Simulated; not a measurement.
# Pt4P8, a composed functional: a self-consistent calculation at fixed positions

Program: an electronic-structure code (development build), plane waves with its own PAW datasets. The cell is a slab in vacuum. It was generated, and needn't be a real material.

## Input

Lengths are in Å, energies in eV and positions fractional. Keys for the starting density, mixing and convergence are left out.

```yaml
crystal:
  lattice:
    - [5.800054, 0.0, 0.0]
    - [0.065579, -5.736313, 0.0]
    - [0.0, 0.0, 18.501291]
  atoms:
    - { symbol: Pt, position: [0.003171, 0.986115, 0.140797] }
    - { symbol: Pt, position: [0.045877, 0.486497, 0.309639] }
    - { symbol: Pt, position: [0.526908, 0.506422, 0.137212] }
    - { symbol: Pt, position: [0.550007, 0.00147, 0.287313] }
    - { symbol: P, position: [0.366863, 0.339533, 0.260111] }
    - { symbol: P, position: [0.629344, 0.106734, 0.10161] }
    - { symbol: P, position: [0.113551, 0.853082, 0.022407] }
    - { symbol: P, position: [0.908404, 0.578706, 0.180096] }
    - { symbol: P, position: [0.642482, 0.626674, 0.025419] }
    - { symbol: P, position: [0.418255, 0.901131, 0.168322] }
    - { symbol: P, position: [0.901867, 0.104174, 0.260185] }
    - { symbol: P, position: [0.134002, 0.356933, 0.100449] }
kpoints:
  mp_grid: { grid: [3, 3, 1], shift: [0.5, 0.5, 0.0] }
magnetization:
  spin_polarized: false
scf:
  occupations: { method: gaussian, width: 0.0458 }
  lower_state_search: "off"
hamiltonian:
  pseudopotentials: { kind: paw }
  xc: { exchange: r2scan, correlation: pbe }
basis:
  ecutwfc: 500
```

## Result

- Free energy: -56207.1175 eV per cell, -4683.9265 eV per atom (its zero depends on the PAW datasets)
- Energy extrapolated to zero smearing: -56207.1126 eV per cell
- Valence electrons: 112
- k-points at the start of the run: 5
- Spin: not polarised

Electrons near each atom are the smooth valence density's integral over a sphere (radii in Å: Pt 1.40, P 1.39). The spheres may overlap, only waves up to 11 Å⁻¹ are summed, and the values aren't ionic charges.

| Atom | Electrons |
|---|---|
| Pt 1 | 17.31 |
| Pt 2 | 16.91 |
| Pt 3 | 17.27 |
| Pt 4 | 17.16 |
| P 5 | 4.75 |
| P 6 | 4.78 |
| P 7 | 4.02 |
| P 8 | 4.58 |
| P 9 | 4.12 |
| P 10 | 4.89 |
| P 11 | 4.73 |
| P 12 | 4.48 |

Long-wave Fourier components of the smooth valence density, as the integral over the cell of the density times exp(-iG·r), in electrons:

| h k l | d, Å | Re | Im |
|---|---|---|---|
| 0 0 1 | 18.501 | 33.5 | -86.4 |
| 0 0 2 | 9.251 | -36.3 | -31.4 |
| 0 0 3 | 6.167 | -4.62 | 1.29 |
| 1 0 0 | 5.800 | 1.19 | 2.63 |
| 0 1 0 | 5.736 | 0.99 | -0.58 |
| 1 0 1 | 5.534 | 0.03 | 1.96 |
| 1 0 -1 | 5.534 | -3.96 | 2.77 |
| 0 1 1 | 5.479 | -2.06 | 3.47 |
| 0 1 -1 | 5.479 | 5.82 | 6.99 |
| 1 0 2 | 4.914 | 4.35 | 2.84 |
| 1 0 -2 | 4.914 | -2.11 | -4.39 |
| 0 1 2 | 4.875 | -0.19 | 3.44 |
| 0 1 -2 | 4.875 | -6.85 | 10.4 |
| 0 0 4 | 4.625 | -13.2 | -18.9 |

This state isn't known to be the ground state.
